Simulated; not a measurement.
# Hg9Se3Tl2, PBE: a self-consistent calculation at fixed positions

Program: an electronic-structure code (development build), plane waves with its own PAW datasets. The cell is a stack of two films. It was generated, and needn't be a real material.

## Input

Lengths are in Å, energies in eV and positions fractional. Keys for the starting density, mixing and convergence are left out.

```yaml
crystal:
  lattice:
    - [4.565111, 0.003533, -0.018396]
    - [-0.004997, -6.420648, 0.005646]
    - [-0.055883, -0.012128, 13.796215]
  atoms:
    - { symbol: Hg, position: [0.537597, 0.556997, 0.078619] }
    - { symbol: Hg, position: [0.000992, 0.073893, 0.219436] }
    - { symbol: Hg, position: [0.536154, 0.561416, 0.362682] }
    - { symbol: Se, position: [0.038115, 0.805343, 0.078134] }
    - { symbol: Se, position: [0.504353, 0.290728, 0.227874] }
    - { symbol: Se, position: [0.018778, 0.794156, 0.373631] }
    - { symbol: Hg, position: [0.833672, 0.860019, 0.537727] }
    - { symbol: Hg, position: [0.82353, 0.369822, 0.788911] }
    - { symbol: Hg, position: [0.84846, 0.375007, 0.541157] }
    - { symbol: Hg, position: [0.872405, 0.878053, 0.795571] }
    - { symbol: Hg, position: [0.358182, 0.623931, 0.671365] }
    - { symbol: Hg, position: [0.320492, 0.105431, 0.914513] }
    - { symbol: Tl, position: [0.353696, 0.119023, 0.676783] }
    - { symbol: Tl, position: [0.322256, 0.623747, 0.926979] }
kpoints:
  mp_grid: { grid: [4, 3, 2], shift: [0.5, 0.0, 0.0] }
magnetization:
  spin_polarized: false
scf:
  occupations: { method: fermi_dirac, width: 0.0197 }
  lower_state_search: "off"
hamiltonian:
  pseudopotentials: { kind: paw }
  xc: pbe
basis:
  ecutwfc: 420
```

## Result

- Free energy: -163614.5232 eV per cell, -11686.7517 eV per atom (its zero depends on the PAW datasets)
- Energy extrapolated to zero smearing: -163614.5206 eV per cell
- Valence electrons: 254
- k-points at the start of the run: 12
- Spin: not polarised

Electrons near each atom are the smooth valence density's integral over a sphere (radii in Å: Hg 1.40, Se 1.40, Tl 1.40). The spheres may overlap, only waves up to 11 Å⁻¹ are summed, and the values aren't ionic charges.

| Atom | Electrons |
|---|---|
| Hg 1 | 18.77 |
| Hg 2 | 18.58 |
| Hg 3 | 18.57 |
| Se 4 | 15.00 |
| Se 5 | 15.02 |
| Se 6 | 15.03 |
| Hg 7 | 18.59 |
| Hg 8 | 18.53 |
| Hg 9 | 18.50 |
| Hg 10 | 18.55 |
| Hg 11 | 18.52 |
| Hg 12 | 18.52 |
| Tl 13 | 11.24 |
| Tl 14 | 11.49 |

Long-wave Fourier components of the smooth valence density, as its integral over the cell times exp(-iG·r), in electrons:

| h k l | d, Å | Re | Im |
|---|---|---|---|
| 0 0 1 | 13.796 | -1.17 | 13.9 |
| 0 0 2 | 6.898 | -16.5 | -3.71 |
| 0 1 0 | 6.421 | -11.0 | 20.9 |
| 0 1 1 | 5.825 | 10.6 | -3.01 |
| 0 1 -1 | 5.817 | 7.99 | -8.80 |
| 0 1 2 | 4.704 | -13.4 | 32.5 |
| 0 1 -2 | 4.696 | -7.80 | 22.4 |
| 0 0 3 | 4.599 | -8.03 | 0.32 |
| 1 0 0 | 4.565 | 6.44 | 12.6 |
| 1 0 -1 | 4.344 | -13.6 | -33.9 |
| 1 0 1 | 4.324 | -14.6 | -26.7 |
| 1 0 -2 | 3.821 | 0.23 | -2.10 |
| 1 0 2 | 3.793 | 2.89 | 2.52 |
| 0 1 3 | 3.742 | 23.0 | 54.6 |

This state isn't known to be the ground state.
